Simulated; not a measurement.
# Cr2Se2, a composed functional +U: a self-consistent calculation at fixed positions

Program: an electronic-structure code (development build), plane waves with its own PAW datasets. The cell is a known structure type with other elements put in, at an estimated volume. It was generated, and needn't be a real material.

## Input

Lengths are in Å, energies in eV and positions fractional. Keys for the starting density, mixing and convergence are left out.

```yaml
crystal:
  lattice:
    - [3.70828724, 0.0, 0.0]
    - [-1.85414311, 3.21147351, 0.0]
    - [0.0, 0.0, 5.81706885]
  atoms:
    - { symbol: Cr, position: [0.0, 0.0, 0.0] }
    - { symbol: Cr, position: [0.0, 0.0, 0.5] }
    - { symbol: Se, position: [0.33333, 0.66667, 0.275] }
    - { symbol: Se, position: [0.66666, 0.33333, 0.775] }
kpoints:
  mp_grid: { grid: [6, 6, 3], shift: [0.0, 0.0, 0.0] }
magnetization:
  spin_polarized: false
scf:
  occupations: { method: fermi_dirac }
  lower_state_search: "off"
hamiltonian:
  pseudopotentials: { kind: paw }
  xc: { exchange: { rpbe: 0.69, rpw86: 0.31 }, correlation: pbe }
  hubbard:
    projectors: all-electron-ortho-atomic
    sites: [{ species: Cr, l: d, u_eff: 3.52 }]
basis:
  ecutwfc: 420
```

## Result

- Free energy: -17736.1090 eV per cell, -4434.0273 eV per atom (its zero depends on the PAW datasets)
- Energy extrapolated to zero smearing: -17736.0891 eV per cell
- Valence electrons: 60
- k-points at the start of the run: 14
- Spin: not polarised

Electrons near each atom are the smooth valence density's integral over a sphere (radii in Å: Cr 1.40, Se 1.40). The spheres may overlap, only waves up to 11 Å⁻¹ are summed, and the values aren't ionic charges.

| Atom | Electrons |
|---|---|
| Cr 1 | 13.29 |
| Cr 2 | 13.29 |
| Se 3 | 15.26 |
| Se 4 | 15.26 |

Eigenvalues of the Hubbard occupation matrices (for one spin):

- Cr 1 3d: 0.14 0.24 0.24 0.96 0.96
- Cr 2 3d: 0.14 0.24 0.24 0.96 0.96

Long-wave Fourier components of the smooth valence density, as the integral over the cell of the density times exp(-iG·r), in electrons:

| h k l | d, Å | Re | Im |
|---|---|---|---|
| 1 0 0 | 3.212 | 8.14 | 0.00 |
| 0 1 0 | 3.212 | 8.14 | 0.00 |
| 1 -1 0 | 3.212 | 8.14 | 0.00 |
| 0 0 2 | 2.909 | -1.91 | 6.69 |
| 1 0 1 | 2.812 | -17.8 | 2.84 |
| 1 0 -1 | 2.812 | 17.8 | 2.84 |
| 1 -1 1 | 2.812 | 17.8 | -2.84 |
| 1 -1 -1 | 2.812 | -17.8 | -2.84 |
| 0 1 1 | 2.812 | 17.8 | -2.84 |
| 0 1 -1 | 2.812 | -17.8 | -2.84 |
| 0 1 2 | 2.156 | 22.4 | -2.55 |
| 0 1 -2 | 2.156 | 22.4 | 2.55 |
| 1 0 2 | 2.156 | 22.4 | -2.55 |
| 1 0 -2 | 2.156 | 22.4 | 2.55 |

A later search on this cell and these settings reached a lower state, so the state above isn't the ground state. Spin polarisation was switched off, and a magnetic state may lie much lower.
